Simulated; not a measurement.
# Pt24Lu8, RPBE: a self-consistent calculation at fixed positions

Program: an electronic-structure code (development build), plane waves with its own PAW datasets. The cell is a slab in vacuum. It was generated, and needn't be a real material.

## Input

Lengths are in Å, energies in eV and positions fractional. Keys for the starting density, mixing and convergence are left out.

```yaml
crystal:
  lattice:
    - [5.78663, 0.0, 0.0]
    - [-0.095087, -3.966079, 0.0]
    - [0.0, 0.0, 39.23343974]
  atoms:
    - { symbol: Pt, position: [0.375707, 0.538044, 0.21665192] }
    - { symbol: Pt, position: [0.90495, 0.573973, 0.29697856] }
    - { symbol: Pt, position: [0.400704, 0.626637, 0.37423823] }
    - { symbol: Pt, position: [0.904069, 0.637377, 0.44432277] }
    - { symbol: Pt, position: [0.40621, 0.670072, 0.52013143] }
    - { symbol: Pt, position: [0.924083, 0.725959, 0.59330376] }
    - { symbol: Pt, position: [0.421712, 0.764096, 0.66626535] }
    - { symbol: Pt, position: [0.931937, 0.791782, 0.74330846] }
    - { symbol: Pt, position: [0.132436, 0.025698, 0.25917044] }
    - { symbol: Pt, position: [0.648966, 0.101347, 0.33310743] }
    - { symbol: Pt, position: [0.142906, 0.089546, 0.4073093] }
    - { symbol: Pt, position: [0.689151, 0.182317, 0.47610609] }
    - { symbol: Pt, position: [0.169038, 0.188766, 0.55696832] }
    - { symbol: Pt, position: [0.68382, 0.258678, 0.62892952] }
    - { symbol: Pt, position: [0.200746, 0.28694, 0.703652] }
    - { symbol: Pt, position: [0.702097, 0.345867, 0.7806851] }
    - { symbol: Pt, position: [0.887242, 0.515319, 0.22038442] }
    - { symbol: Pt, position: [0.385509, 0.51454, 0.29470457] }
    - { symbol: Pt, position: [0.904823, 0.584609, 0.37073313] }
    - { symbol: Pt, position: [0.409541, 0.557019, 0.4423903] }
    - { symbol: Pt, position: [0.937524, 0.69808, 0.51800988] }
    - { symbol: Pt, position: [0.434668, 0.687554, 0.59324296] }
    - { symbol: Pt, position: [0.925617, 0.786814, 0.66558732] }
    - { symbol: Pt, position: [0.459442, 0.767514, 0.74240969] }
    - { symbol: Lu, position: [0.642082, 0.058004, 0.25737291] }
    - { symbol: Lu, position: [0.152618, 0.079921, 0.33357222] }
    - { symbol: Lu, position: [0.651433, 0.106575, 0.41363564] }
    - { symbol: Lu, position: [0.165935, 0.1356, 0.48216755] }
    - { symbol: Lu, position: [0.687196, 0.195449, 0.55607871] }
    - { symbol: Lu, position: [0.157369, 0.232327, 0.62975749] }
    - { symbol: Lu, position: [0.714884, 0.338726, 0.70558613] }
    - { symbol: Lu, position: [0.196579, 0.33406, 0.78334808] }
kpoints:
  mp_grid: { grid: [3, 5, 1], shift: [0.0, 0.0, 0.0] }
magnetization:
  spin_polarized: false
scf:
  occupations: { method: fermi_dirac, width: 0.0385 }
  lower_state_search: "off"
hamiltonian:
  pseudopotentials: { kind: paw }
  xc: rpbe
efield:
  axis: 3
  dipole_correction: true
  amplitude: 0.289
basis:
  ecutwfc: 420
```

## Result

- Free energy: -418862.9940 eV per cell, -13089.4686 eV per atom (its zero depends on the PAW datasets)
- Energy extrapolated to zero smearing: -418862.9431 eV per cell
- Valence electrons: 632
- k-points at the start of the run: 8
- Spin: not polarised

Electrons near each atom are the smooth valence density's integral over a sphere (radii in Å: Pt 1.40, Lu 1.40). The spheres may overlap, only waves up to 11 Å⁻¹ are summed, and the values aren't ionic charges.

| Atom | Electrons |
|---|---|
| Pt 1 | 16.75 |
| Pt 2 | 17.04 |
| Pt 3 | 17.04 |
| Pt 4 | 17.23 |
| Pt 5 | 17.02 |
| Pt 6 | 17.15 |
| Pt 7 | 17.01 |
| Pt 8 | 17.05 |
| Pt 9 | 16.95 |
| Pt 10 | 16.98 |
| Pt 11 | 17.11 |
| Pt 12 | 17.24 |
| Pt 13 | 17.09 |
| Pt 14 | 17.11 |
| Pt 15 | 16.98 |
| Pt 16 | 16.93 |
| Pt 17 | 16.83 |
| Pt 18 | 17.04 |
| Pt 19 | 17.01 |
| Pt 20 | 17.24 |
| Pt 21 | 17.10 |
| Pt 22 | 17.06 |
| Pt 23 | 17.12 |
| Pt 24 | 17.02 |
| Lu 25 | 23.04 |
| Lu 26 | 23.18 |
| Lu 27 | 23.43 |
| Lu 28 | 23.25 |
| Lu 29 | 23.13 |
| Lu 30 | 23.25 |
| Lu 31 | 23.20 |
| Lu 32 | 22.82 |

Long-wave Fourier components of the smooth valence density, as its integral over the cell times exp(-iG·r), in electrons:

| h k l | d, Å | Re | Im |
|---|---|---|---|
| 0 0 1 | 39.233 | -322 | 4.08 |
| 0 0 2 | 19.617 | -90.2 | 2.81 |
| 0 0 3 | 13.078 | 62.7 | -4.15 |
| 0 0 4 | 9.808 | 72.3 | -0.10 |
| 0 0 5 | 7.847 | 6.88 | -7.59 |
| 0 0 6 | 6.539 | -56.3 | 13.5 |
| 1 0 0 | 5.785 | 11.8 | 3.21 |
| 1 0 1 | 5.723 | -9.33 | 2.06 |
| 1 0 -1 | 5.723 | -6.99 | -7.52 |
| 0 0 7 | 5.605 | -18.2 | -1.59 |
| 1 0 2 | 5.549 | 7.23 | -3.39 |
| 1 0 -2 | 5.549 | -4.31 | -0.24 |
| 1 0 3 | 5.290 | 3.92 | 5.27 |
| 1 0 -3 | 5.290 | 1.42 | -0.02 |

This state isn't known to be the ground state.
